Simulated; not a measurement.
# Mn2HgSi2, PBE: a self-consistent calculation at fixed positions

Program: an electronic-structure code (development build), plane waves with its own PAW datasets. The cell is a known structure type with other elements put in, then strained and with its atoms displaced. It was generated, and needn't be a real material.

## Input

Lengths are in Å, energies in eV and positions fractional. Keys for the starting density, mixing and convergence are left out.

```yaml
crystal:
  lattice:
    - [-0.052828, 3.964737, -0.059864]
    - [3.924017, -0.052828, -0.075389]
    - [2.034567, 2.034545, -5.360815]
  atoms:
    - { symbol: Mn, position: [0.762933, 0.274113, 0.518651] }
    - { symbol: Mn, position: [0.343425, 0.782458, 0.446812] }
    - { symbol: Hg, position: [0.011092, 0.962018, 0.057203] }
    - { symbol: Si, position: [0.368099, 0.490441, 0.2149] }
    - { symbol: Si, position: [0.708037, 0.667286, 0.699499] }
kpoints:
  mp_grid: { grid: [5, 5, 4], shift: [0.5, 0.5, 0.0] }
magnetization:
  spin_polarized: false
scf:
  occupations: { method: fermi_dirac }
  lower_state_search: "off"
hamiltonian:
  pseudopotentials: { kind: paw }
  xc: pbe
basis:
  ecutwfc: 420
```

## Result

- Free energy: -22879.9072 eV per cell, -4575.9814 eV per atom (its zero depends on the PAW datasets)
- Energy extrapolated to zero smearing: -22879.7837 eV per cell
- Valence electrons: 58
- k-points at the start of the run: 51
- Spin: not polarised

Electrons near each atom are the smooth valence density's integral over a sphere (radii in Å: Mn 1.40, Hg 1.40, Si 1.40). The spheres may overlap, only waves up to 11 Å⁻¹ are summed, and the values aren't ionic charges.

| Atom | Electrons |
|---|---|
| Mn 1 | 14.87 |
| Mn 2 | 14.91 |
| Hg 3 | 18.60 |
| Si 4 | 3.77 |
| Si 5 | 3.77 |

Long-wave Fourier components of the smooth valence density, as its integral over the cell times exp(-iG·r), in electrons:

| h k l | d, Å | Re | Im |
|---|---|---|---|
| 0 0 1 | 5.288 | -10.0 | -8.78 |
| 1 0 1 | 3.748 | 10.8 | -6.28 |
| 0 1 1 | 3.723 | 17.5 | -1.71 |
| 1 0 0 | 3.674 | 7.26 | 1.30 |
| 0 1 0 | 3.631 | 12.0 | 4.64 |
| 1 -1 0 | 2.826 | -6.54 | -0.09 |
| 1 1 1 | 2.749 | -5.31 | 4.80 |
| 1 0 2 | 2.675 | 12.6 | -8.15 |
| 0 1 2 | 2.673 | 3.29 | -5.50 |
| 0 0 2 | 2.644 | 24.0 | -4.36 |
| 1 0 -1 | 2.595 | 19.3 | -1.19 |
| 0 1 -1 | 2.573 | 5.00 | 6.82 |
| 1 -1 -1 | 2.499 | 25.6 | -3.85 |
| 1 1 2 | 2.489 | 25.9 | -10.6 |

This state isn't known to be the ground state.
